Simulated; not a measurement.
# Pb12, r2SCAN: a self-consistent calculation at fixed positions

Program: an electronic-structure code (development build), plane waves with its own PAW datasets. The cell is a slab in vacuum. It was generated, and needn't be a real material.

## Input

Lengths are in Å, energies in eV and positions fractional. Keys for the starting density, mixing and convergence are left out.

```yaml
crystal:
  lattice:
    - [7.939322, 0.0, 0.0]
    - [-0.756648, -3.475713, 0.0]
    - [0.0, 0.0, 25.62934]
  atoms:
    - { symbol: Pb, position: [0.152768, 0.853942, 0.03523] }
    - { symbol: Pb, position: [0.536813, 0.503862, 0.073882] }
    - { symbol: Pb, position: [0.956663, 0.232238, 0.098315] }
    - { symbol: Pb, position: [0.340422, 0.880723, 0.147249] }
    - { symbol: Pb, position: [0.638587, 0.294904, 0.199795] }
    - { symbol: Pb, position: [0.006261, 0.125979, 0.245] }
    - { symbol: Pb, position: [0.458408, 0.010522, 0.297735] }
    - { symbol: Pb, position: [0.814813, 0.551318, 0.326354] }
    - { symbol: Pb, position: [0.15655, 0.12402, 0.375122] }
    - { symbol: Pb, position: [0.493368, 0.907685, 0.419391] }
    - { symbol: Pb, position: [0.868606, 0.487599, 0.453353] }
    - { symbol: Pb, position: [0.268449, 0.090774, 0.497438] }
kpoints:
  mp_grid: { grid: [3, 5, 1], shift: [0.0, 0.5, 0.0] }
magnetization:
  spin_polarized: false
scf:
  occupations: { method: fermi_dirac }
  lower_state_search: "off"
hamiltonian:
  pseudopotentials: { kind: paw }
  xc: r2scan
basis:
  ecutwfc: 500
```

## Result

- Free energy: -143047.0847 eV per cell, -11920.5904 eV per atom (its zero depends on the PAW datasets)
- Energy extrapolated to zero smearing: -143046.9985 eV per cell
- Valence electrons: 168
- k-points at the start of the run: 8
- Spin: not polarised

Electrons near each atom are the smooth valence density's integral over a sphere (radii in Å: Pb 1.40). The spheres may overlap, only waves up to 11 Å⁻¹ are summed, and the values aren't ionic charges.

| Atom | Electrons |
|---|---|
| Pb 1 | 12.08 |
| Pb 2 | 12.00 |
| Pb 3 | 12.06 |
| Pb 4 | 12.12 |
| Pb 5 | 12.06 |
| Pb 6 | 11.97 |
| Pb 7 | 12.03 |
| Pb 8 | 12.05 |
| Pb 9 | 12.02 |
| Pb 10 | 12.06 |
| Pb 11 | 11.92 |
| Pb 12 | 11.98 |

Long-wave Fourier components of the smooth valence density, as its integral over the cell times exp(-iG·r), in electrons:

| h k l | d, Å | Re | Im |
|---|---|---|---|
| 0 0 1 | 25.629 | -9.25 | -102 |
| 0 0 2 | 12.815 | 9.59 | 0.42 |
| 0 0 3 | 8.543 | -4.61 | -39.7 |
| 1 0 0 | 7.758 | -0.91 | -11.4 |
| 1 0 1 | 7.425 | 3.48 | 2.33 |
| 1 0 -1 | 7.425 | -2.67 | -4.27 |
| 1 0 2 | 6.636 | 0.31 | -15.2 |
| 1 0 -2 | 6.636 | 9.66 | -22.8 |
| 0 0 4 | 6.407 | -0.19 | -8.66 |
| 1 0 3 | 5.743 | -1.17 | 1.94 |
| 1 0 -3 | 5.743 | 17.3 | 1.25 |
| 0 0 5 | 5.126 | -15.4 | -21.3 |
| 1 0 4 | 4.940 | 2.23 | -8.50 |
| 1 0 -4 | 4.940 | 12.4 | 5.20 |

This state isn't known to be the ground state.
